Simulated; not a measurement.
# Ni2SnV, a composed functional: a self-consistent calculation at fixed positions

Program: an electronic-structure code (development build), plane waves with its own PAW datasets. The cell is a slab in vacuum. It was generated, and needn't be a real material.

## Input

Lengths are in Å, energies in eV and positions fractional. Keys for the starting density, mixing and convergence are left out.

```yaml
crystal:
  lattice:
    - [4.282941, 0.0, 0.0]
    - [2.15988, 3.704457, 0.0]
    - [0.0, 0.0, 19.56615592]
  atoms:
    - { symbol: Ni, position: [0.469933, 0.438818, 0.52145771] }
    - { symbol: Ni, position: [0.808737, 0.799489, 0.43442361] }
    - { symbol: Sn, position: [0.121301, 0.116978, 0.478062] }
    - { symbol: V, position: [0.796388, 0.781996, 0.5655764] }
kpoints:
  mp_grid: { grid: [5, 5, 1], shift: [0.0, 0.5, 0.0] }
magnetization:
  spin_polarized: false
scf:
  occupations: { method: methfessel_paxton, width: 0.2799 }
  lower_state_search: "off"
hamiltonian:
  pseudopotentials: { kind: paw }
  xc: { exchange: rpbe, correlation: pbe }
efield:
  axis: 3
  dipole_correction: true
  amplitude: -0.03
basis:
  ecutwfc: 420
```

## Result

- Free energy: -20635.7562 eV per cell, -5158.9390 eV per atom (its zero depends on the PAW datasets)
- Energy extrapolated to zero smearing: -20635.7535 eV per cell
- Valence electrons: 63
- k-points at the start of the run: 13
- Spin: not polarised

Electrons near each atom are the smooth valence density's integral over a sphere (radii in Å: Ni 1.38, Sn 1.40, V 1.40). The spheres may overlap, only waves up to 11 Å⁻¹ are summed, and the values aren't ionic charges.

| Atom | Electrons |
|---|---|
| Ni 1 | 17.63 |
| Ni 2 | 17.41 |
| Sn 3 | 12.45 |
| V 4 | 11.82 |

Long-wave Fourier components of the smooth valence density, as its integral over the cell times exp(-iG·r), in electrons:

| h k l | d, Å | Re | Im |
|---|---|---|---|
| 0 0 1 | 19.566 | -59.5 | -1.52 |
| 0 0 2 | 9.783 | 49.8 | 2.69 |
| 0 0 3 | 6.522 | -36.2 | -3.20 |
| 0 0 4 | 4.891 | 21.4 | 2.80 |
| 0 0 5 | 3.913 | -7.89 | -1.48 |
| 1 1 0 | 3.716 | -6.49 | 12.3 |
| 0 1 0 | 3.704 | -0.34 | 11.2 |
| 1 0 0 | 3.700 | 0.28 | 13.3 |
| 1 1 1 | 3.651 | 4.55 | -8.23 |
| 1 1 -1 | 3.651 | 5.39 | -14.1 |
| 0 1 1 | 3.640 | 2.72 | -13.3 |
| 0 1 -1 | 3.640 | -1.06 | -5.52 |
| 1 0 1 | 3.635 | 1.79 | -15.5 |
| 1 0 -1 | 3.635 | -1.12 | -7.55 |

This state isn't known to be the ground state.
